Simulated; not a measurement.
# TlAlF4, PBE: a self-consistent calculation at fixed positions

Program: an electronic-structure code (development build), plane waves with its own PAW datasets. The cell matches entry 1000221 of the Crystallography Open Database, at 1.022 times its volume per atom.

## Input

Lengths are in Å, energies in eV and positions fractional. Keys for the starting density, mixing and convergence are left out.

```yaml
crystal:
  lattice:
    - [3.685376, 0.0, 0.0]
    - [0.0, 3.685376, 0.0]
    - [0.0, 0.0, 6.484738]
  atoms:
    - { symbol: Tl, position: [0.5, 0.5, 0.5] }
    - { symbol: Al, position: [0.0, 0.0, 0.0] }
    - { symbol: F, position: [0.5, 0.0, 0.0] }
    - { symbol: F, position: [0.0, 0.5, 0.0] }
    - { symbol: F, position: [0.0, 0.0, 0.2728] }
    - { symbol: F, position: [0.0, 0.0, 0.7272] }
kpoints:
  mp_grid: { grid: [5, 5, 3], shift: [0.0, 0.0, 0.0] }
magnetization:
  spin_polarized: false
scf:
  occupations: { method: methfessel_paxton, width: 0.1004 }
  lower_state_search: "off"
hamiltonian:
  pseudopotentials: { kind: paw }
  xc: pbe
basis:
  ecutwfc: 420
```

## Result

- Free energy: -15221.8586 eV per cell, -2536.9764 eV per atom (its zero depends on the PAW datasets)
- Energy extrapolated to zero smearing: -15221.8586 eV per cell
- Valence electrons: 44
- k-points at the start of the run: 12
- Spin: not polarised

Electrons near each atom are the smooth valence density's integral over a sphere (radii in Å: Tl 1.40, Al 1.40, F 0.96). The spheres may overlap, only waves up to 11 Å⁻¹ are summed, and the values aren't ionic charges.

| Atom | Electrons |
|---|---|
| Tl 1 | 11.08 |
| Al 2 | 4.51 |
| F 3 | 6.81 |
| F 4 | 6.81 |
| F 5 | 6.75 |
| F 6 | 6.75 |

Long-wave Fourier components of the smooth valence density, as its integral over the cell times exp(-iG·r), in electrons:

| h k l | d, Å | Re | Im |
|---|---|---|---|
| 0 0 1 | 6.485 | 2.42 | 0.00 |
| 0 1 0 | 3.685 | 4.57 | 0.00 |
| 1 0 0 | 3.685 | 4.57 | 0.00 |
| 0 0 2 | 3.242 | 8.37 | 0.00 |
| 0 1 1 | 3.204 | 6.23 | 0.00 |
| 0 1 -1 | 3.204 | 6.23 | 0.00 |
| 1 0 1 | 3.204 | 6.23 | 0.00 |
| 1 0 -1 | 3.204 | 6.23 | 0.00 |
| 1 1 0 | 2.606 | 6.07 | 0.00 |
| 1 -1 0 | 2.606 | 6.07 | 0.00 |
| 0 1 2 | 2.434 | -14.6 | 0.00 |
| 0 1 -2 | 2.434 | -14.6 | 0.00 |
| 1 0 2 | 2.434 | -14.6 | 0.00 |
| 1 0 -2 | 2.434 | -14.6 | 0.00 |

This state isn't known to be the ground state.
